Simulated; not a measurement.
# CoSr3O, a composed functional: a self-consistent calculation at fixed positions

Program: an electronic-structure code (development build), plane waves with its own PAW datasets. The cell is a known structure type with other elements put in, at an estimated volume. It was generated, and needn't be a real material.

## Input

Lengths are in Å, energies in eV and positions fractional. Keys for the starting density, mixing and convergence are left out.

```yaml
crystal:
  lattice:
    - [4.90541588, 0.0, 0.0]
    - [0.0, 4.90541588, 0.0]
    - [0.0, 0.0, 4.90541588]
  atoms:
    - { symbol: Co, position: [0.5, 0.5, 0.5], spin: 3.0 }
    - { symbol: Sr, position: [0.5, 0.0, 0.0], spin: 0.0 }
    - { symbol: Sr, position: [0.0, 0.5, 0.0], spin: 0.0 }
    - { symbol: Sr, position: [0.0, 0.0, 0.5], spin: 0.0 }
    - { symbol: O, position: [0.0, 0.0, 0.0], spin: 0.0 }
kpoints:
  mp_grid: { grid: [2, 2, 2], shift: [0, 0, 0] }
magnetization:
  spin_polarized: true
scf:
  occupations: { method: fermi_dirac }
hamiltonian:
  pseudopotentials: { kind: paw }
  xc:
    exchange: pbe
    correlation: pbe
    exx: { coeff: 0.292, omega: 0.146 }
basis:
  ecutwfc: 420
```

## Result

The hybrid ran on the mesh above. Its free energy and density were then corrected to a 4×4×4 mesh, by adding the change that a PBE run showed between the two meshes.

- Free energy: -16334.5826 eV per cell, -3266.9165 eV per atom (its zero depends on the PAW datasets)
- Valence electrons: 53
- k-points at the start of the run: 4
- Spin: collinear
- Total spin moment of the cell: about 1.5 μB

Electrons near each atom are the smooth valence density's integral over a sphere (radii in Å: Co 1.39, Sr 1.40, O 0.95). The spheres may overlap, only waves up to 11 Å⁻¹ are summed, and the values aren't ionic charges. The spin moments are the program's own, from other spheres that don't overlap.

| Atom | Electrons | Spin moment, μB |
|---|---|---|
| Co 1 | 16.09 | 2.13 |
| Sr 2 | 8.15 | 0.01 |
| Sr 3 | 8.15 | 0.01 |
| Sr 4 | 8.15 | 0.01 |
| O 5 | 5.75 | 0.00 |

Long-wave Fourier components of the smooth valence density, as its integral over the cell times exp(-iG·r), in electrons:

| h k l | d, Å | Re | Im |
|---|---|---|---|
| 0 0 1 | 4.905 | -2.55 | 0.00 |
| 0 1 0 | 4.905 | -2.55 | 0.00 |
| 1 0 0 | 4.905 | -2.55 | 0.00 |
| 0 1 1 | 3.469 | 13.1 | 0.00 |
| 0 1 -1 | 3.469 | 13.1 | 0.00 |
| 1 0 1 | 3.469 | 13.1 | 0.00 |
| 1 0 -1 | 3.469 | 13.1 | 0.00 |
| 1 1 0 | 3.469 | 13.1 | 0.00 |
| 1 -1 0 | 3.469 | 13.1 | 0.00 |
| 1 1 1 | 2.832 | -20.6 | 0.00 |
| 1 1 -1 | 2.832 | -20.6 | 0.00 |
| 1 -1 1 | 2.832 | -20.6 | 0.00 |
| 1 -1 -1 | 2.832 | -20.6 | 0.00 |
| 0 0 2 | 2.453 | 25.7 | 0.00 |

This state isn't known to be the ground state.
